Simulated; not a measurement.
# F2W2Cu2Se2, r2SCAN +U: a self-consistent calculation at fixed positions

Program: an electronic-structure code (development build), plane waves with its own PAW datasets. The cell is a known structure type with other elements put in, at an estimated volume. It was generated, and needn't be a real material.

## Input

Lengths are in Å, energies in eV and positions fractional. Keys for the starting density, mixing and convergence are left out.

```yaml
crystal:
  lattice:
    - [3.73443, 0.0, 0.0]
    - [0.0, 3.73443, 0.0]
    - [0.0, 0.0, 8.114124]
  atoms:
    - { symbol: F, position: [0.25, 0.75, 0.5] }
    - { symbol: F, position: [0.75, 0.25, 0.5] }
    - { symbol: W, position: [0.25, 0.25, 0.1635] }
    - { symbol: W, position: [0.75, 0.75, 0.8365] }
    - { symbol: Cu, position: [0.25, 0.75, 0.0] }
    - { symbol: Cu, position: [0.75, 0.25, 0.0] }
    - { symbol: Se, position: [0.25, 0.25, 0.6698] }
    - { symbol: Se, position: [0.75, 0.75, 0.3302] }
kpoints:
  mp_grid: { grid: [5, 5, 3], shift: [0.5, 0.5, 0.0] }
magnetization:
  spin_polarized: true
scf:
  occupations: { method: fermi_dirac, width: 0.1416 }
hamiltonian:
  pseudopotentials: { kind: paw }
  xc: r2scan
  hubbard:
    projectors: all-electron-ortho-atomic
    sites:
      - { species: Cu, l: d, u_eff: 4.77 }
      - { species: W, l: d, u_eff: 1.82 }
    double_counting: amf
basis:
  ecutwfc: 500
```

## Result

- Free energy: -46620.8763 eV per cell, -5827.6095 eV per atom (its zero depends on the PAW datasets)
- Energy extrapolated to zero smearing: -46620.7068 eV per cell
- Valence electrons: 112
- k-points at the start of the run: 12
- Spin: collinear, with every site's spin moment under 0.01 μB

Electrons near each atom are the smooth valence density's integral over a sphere (radii in Å: F 0.96, W 1.40, Cu 1.40, Se 1.40). The spheres may overlap, only waves up to 11 Å⁻¹ are summed, and the values aren't ionic charges.

| Atom | Electrons |
|---|---|
| F 1 | 6.70 |
| F 2 | 6.70 |
| W 3 | 12.50 |
| W 4 | 12.50 |
| Cu 5 | 19.77 |
| Cu 6 | 19.77 |
| Se 7 | 14.83 |
| Se 8 | 14.83 |

Long-wave Fourier components of the smooth valence density, as its integral over the cell times exp(-iG·r), in electrons:

| h k l | d, Å | Re | Im |
|---|---|---|---|
| 0 0 1 | 8.114 | 21.5 | 0.00 |
| 0 0 2 | 4.057 | 22.4 | 0.00 |
| 0 1 1 | 3.392 | 6.34 | 0.00 |
| 0 1 -1 | 3.392 | -6.34 | 0.00 |
| 1 0 1 | 3.392 | 6.34 | 0.00 |
| 1 0 -1 | 3.392 | -6.34 | 0.00 |
| 0 1 2 | 2.748 | -29.0 | 0.00 |
| 0 1 -2 | 2.748 | 29.0 | 0.00 |
| 1 0 2 | 2.748 | -29.0 | 0.00 |
| 1 0 -2 | 2.748 | 29.0 | 0.00 |
| 0 0 3 | 2.705 | 24.3 | 0.00 |
| 1 1 0 | 2.641 | 5.46 | 0.00 |
| 1 -1 0 | 2.641 | -5.46 | 0.00 |
| 1 1 1 | 2.511 | 19.7 | 0.00 |

This state isn't known to be the ground state.
